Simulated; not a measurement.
# Co3TbB2, PBE: a self-consistent calculation at fixed positions

Program: an electronic-structure code (development build), plane waves with its own PAW datasets. The cell is a known structure type with other elements put in, at an estimated volume. It was generated, and needn't be a real material.

## Input

Lengths are in Å, energies in eV and positions fractional. Keys for the starting density, mixing and convergence are left out.

```yaml
crystal:
  lattice:
    - [3.97427297, 6.88364065, 0.0]
    - [-3.97427297, 6.88364065, 0.0]
    - [0.0, 0.0, 3.66446667]
  atoms:
    - { symbol: Co, position: [0.5, 0.5, 0.5], spin: 3.0 }
    - { symbol: Co, position: [0.5, 0.0, 0.5], spin: 3.0 }
    - { symbol: Co, position: [0.0, 0.5, 0.5], spin: 3.0 }
    - { symbol: Tb, position: [0.0, 0.0, 0.0], spin: 6.0 }
    - { symbol: B, position: [0.3333, 0.3334, 0.0] }
    - { symbol: B, position: [0.6666, 0.6667, 0.0] }
kpoints:
  mp_grid: { grid: [3, 3, 5], shift: [0.0, 0.0, 0.5] }
magnetization:
  spin_polarized: true
scf:
  occupations: { method: fermi_dirac }
hamiltonian:
  pseudopotentials: { kind: paw }
  xc: pbe
basis:
  ecutwfc: 420
```

## Result

- Free energy: -25617.5013 eV per cell, -4269.5835 eV per atom (its zero depends on the PAW datasets)
- Energy extrapolated to zero smearing: -25617.2703 eV per cell
- Valence electrons: 76
- k-points at the start of the run: 12
- Spin: collinear
- Total spin moment of the cell: about 0.4 μB

Electrons near each atom are the smooth valence density's integral over a sphere (radii in Å: Co 1.39, Tb 1.40, B 1.15). The spheres may overlap, only waves up to 11 Å⁻¹ are summed, and the values aren't ionic charges. The spin moments are the program's own, from other spheres that don't overlap.

| Atom | Electrons | Spin moment, μB |
|---|---|---|
| Co 1 | 15.70 | -2.14 |
| Co 2 | 15.70 | -2.14 |
| Co 3 | 15.70 | -2.14 |
| Tb 4 | 16.62 | 5.71 |
| B 5 | 1.97 | 0.26 |
| B 6 | 1.97 | 0.26 |

Long-wave Fourier components of the smooth valence density, as its integral over the cell times exp(-iG·r), in electrons:

| h k l | d, Å | Re | Im |
|---|---|---|---|
| 0 1 0 | 6.884 | -1.79 | 0.00 |
| 1 0 0 | 6.884 | -1.79 | 0.00 |
| 1 1 0 | 6.884 | -1.79 | 0.00 |
| 1 -1 0 | 3.974 | 3.35 | 0.00 |
| 1 2 0 | 3.974 | 3.36 | 0.00 |
| 2 1 0 | 3.974 | 3.36 | 0.00 |
| 0 0 1 | 3.664 | -24.5 | 0.00 |
| 0 2 0 | 3.442 | 51.1 | 0.00 |
| 2 0 0 | 3.442 | 51.1 | 0.00 |
| 2 2 0 | 3.442 | 51.1 | 0.00 |
| 0 1 1 | 3.235 | 23.6 | 0.00 |
| 0 1 -1 | 3.235 | 23.6 | 0.00 |
| 1 0 1 | 3.235 | 23.6 | 0.00 |
| 1 0 -1 | 3.235 | 23.6 | 0.00 |

A later search on this cell and these settings reached a state 1.7 meV per atom lower, so the state above isn't the ground state. An open f shell has many self-consistent states, and a run often ends in a higher one.
